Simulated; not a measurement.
# Pd5I2Al, r2SCAN: a self-consistent calculation at fixed positions

Program: an electronic-structure code (development build), plane waves with its own PAW datasets. The cell is strained, with displaced atoms. It was generated, and needn't be a real material.

## Input

Lengths are in Å, energies in eV and positions fractional. Keys for the starting density, mixing and convergence are left out.

```yaml
crystal:
  lattice:
    - [0.109688, 3.923806, -0.036714]
    - [3.934155, 0.109688, 0.018617]
    - [1.976989, 2.105358, -9.31804]
  atoms:
    - { symbol: Pd, position: [7.4e-05, 0.987607, 0.988142] }
    - { symbol: I, position: [0.237424, 0.141645, 0.619482] }
    - { symbol: I, position: [0.786512, 0.776119, 0.364128] }
    - { symbol: Pd, position: [0.642668, 0.082104, 0.847682] }
    - { symbol: Pd, position: [0.167392, 0.63653, 0.815424] }
    - { symbol: Pd, position: [0.437299, 0.94113, 0.17501] }
    - { symbol: Pd, position: [0.854505, 0.438021, 0.205058] }
    - { symbol: Al, position: [0.482012, 0.530747, 0.016546] }
kpoints:
  mp_grid: { grid: [5, 5, 2], shift: [0.0, 0.5, 0.0] }
magnetization:
  spin_polarized: false
scf:
  occupations: { method: fermi_dirac }
  lower_state_search: "off"
hamiltonian:
  pseudopotentials: { kind: paw }
  xc: r2scan
basis:
  ecutwfc: 500
```

## Result

- Free energy: -50523.8135 eV per cell, -6315.4767 eV per atom (its zero depends on the PAW datasets)
- Energy extrapolated to zero smearing: -50523.7561 eV per cell
- Valence electrons: 127
- k-points at the start of the run: 26
- Spin: not polarised

Electrons near each atom are the smooth valence density's integral over a sphere (radii in Å: Pd 1.40, I 1.40, Al 1.40). The spheres may overlap, only waves up to 11 Å⁻¹ are summed, and the values aren't ionic charges.

| Atom | Electrons |
|---|---|
| Pd 1 | 18.11 |
| I 2 | 15.22 |
| I 3 | 15.50 |
| Pd 4 | 17.89 |
| Pd 5 | 17.71 |
| Pd 6 | 17.76 |
| Pd 7 | 17.89 |
| Al 8 | 2.63 |

Long-wave Fourier components of the smooth valence density, as its integral over the cell times exp(-iG·r), in electrons:

| h k l | d, Å | Re | Im |
|---|---|---|---|
| 0 0 1 | 9.307 | 26.7 | -2.11 |
| 0 0 2 | 4.654 | -21.0 | 6.65 |
| 0 1 0 | 3.853 | 25.2 | 7.22 |
| 1 0 1 | 3.850 | 29.3 | 5.18 |
| 0 1 1 | 3.837 | 21.9 | 8.55 |
| 1 0 0 | 3.820 | 10.2 | 3.95 |
| 1 0 2 | 3.342 | -11.1 | 2.33 |
| 0 1 -1 | 3.335 | 1.01 | -5.24 |
| 0 1 2 | 3.304 | -2.42 | -6.06 |
| 1 0 -1 | 3.285 | -18.2 | 0.76 |
| 0 0 3 | 3.103 | -16.2 | 14.0 |
| 1 1 1 | 2.856 | -10.3 | 22.1 |
| 1 1 2 | 2.735 | -22.4 | 11.2 |
| 1 0 3 | 2.725 | 20.5 | 1.19 |

This state isn't known to be the ground state.
